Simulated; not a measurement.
# S6Tl6B2, revPBE: a self-consistent calculation at fixed positions

Program: an electronic-structure code (development build), plane waves with its own PAW datasets. The cell is a known structure type with other elements put in, at an estimated volume, with no exact symmetry. It was generated, and needn't be a real material.

## Input

Lengths are in Å, energies in eV and positions fractional. Keys for the starting density, mixing and convergence are left out.

```yaml
crystal:
  lattice:
    - [5.56224992, -0.10588892, 0.03941363]
    - [-0.18865193, 9.73267363, 0.14081712]
    - [-0.91870272, 0.11455583, 6.67349391]
  atoms:
    - { symbol: S, position: [0.672323, 0.236777, 0.467765] }
    - { symbol: S, position: [0.327994, 0.7506, 0.564944] }
    - { symbol: Tl, position: [0.730515, 0.565113, 0.329393] }
    - { symbol: Tl, position: [0.233593, 0.087451, 0.661251] }
    - { symbol: Tl, position: [0.249072, 0.446038, 0.671347] }
    - { symbol: Tl, position: [0.712769, 0.96364, 0.31258] }
    - { symbol: B, position: [0.40732, 0.233609, 0.24735] }
    - { symbol: B, position: [0.618465, 0.741503, 0.758012] }
    - { symbol: S, position: [0.273304, 0.065058, 0.178301] }
    - { symbol: S, position: [0.754538, 0.57773, 0.877265] }
    - { symbol: S, position: [0.75854, 0.90974, 0.820333] }
    - { symbol: S, position: [0.253169, 0.415569, 0.146388] }
    - { symbol: Tl, position: [0.862364, 0.249665, 0.98065] }
    - { symbol: Tl, position: [0.185977, 0.756512, 0.016968] }
kpoints:
  mp_grid: { grid: [3, 2, 3], shift: [0.5, 0.5, 0.5] }
magnetization:
  spin_polarized: false
scf:
  occupations: { method: cold, width: 0.018 }
  lower_state_search: "off"
hamiltonian:
  pseudopotentials: { kind: paw }
  xc: revpbe
basis:
  ecutwfc: 420
```

## Result

- Free energy: -74474.5483 eV per cell, -5319.6106 eV per atom (its zero depends on the PAW datasets)
- Energy extrapolated to zero smearing: -74474.5483 eV per cell
- Valence electrons: 120
- k-points at the start of the run: 9
- Spin: not polarised

Electrons near each atom are the smooth valence density's integral over a sphere (radii in Å: S 1.32, Tl 1.40, B 1.15). The spheres may overlap, only waves up to 11 Å⁻¹ are summed, and the values aren't ionic charges.

| Atom | Electrons |
|---|---|
| S 1 | 5.32 |
| S 2 | 5.30 |
| Tl 3 | 11.14 |
| Tl 4 | 11.13 |
| Tl 5 | 11.15 |
| Tl 6 | 11.21 |
| B 7 | 2.88 |
| B 8 | 3.03 |
| S 9 | 5.47 |
| S 10 | 5.38 |
| S 11 | 5.43 |
| S 12 | 5.28 |
| Tl 13 | 11.17 |
| Tl 14 | 11.17 |

Long-wave Fourier components of the smooth valence density, as the integral over the cell of the density times exp(-iG·r), in electrons:

| h k l | d, Å | Re | Im |
|---|---|---|---|
| 0 1 0 | 9.724 | 0.82 | -2.12 |
| 0 0 1 | 6.678 | 2.97 | -0.09 |
| 0 1 1 | 5.582 | -0.25 | -0.11 |
| 1 0 0 | 5.513 | -0.20 | -1.56 |
| 0 1 -1 | 5.431 | -2.16 | 4.93 |
| 1 -1 0 | 4.868 | 0.30 | 4.19 |
| 0 2 0 | 4.862 | 4.68 | -4.96 |
| 1 1 0 | 4.727 | -1.93 | -2.58 |
| 1 0 -1 | 4.548 | -2.98 | -4.80 |
| 1 -1 -1 | 4.198 | -4.32 | -2.81 |
| 1 1 -1 | 4.046 | 7.24 | -2.93 |
| 1 0 1 | 4.006 | 29.4 | 4.81 |
| 0 2 1 | 3.986 | -18.5 | -0.59 |
| 0 2 -1 | 3.877 | -15.7 | 9.12 |

This state isn't known to be the ground state.
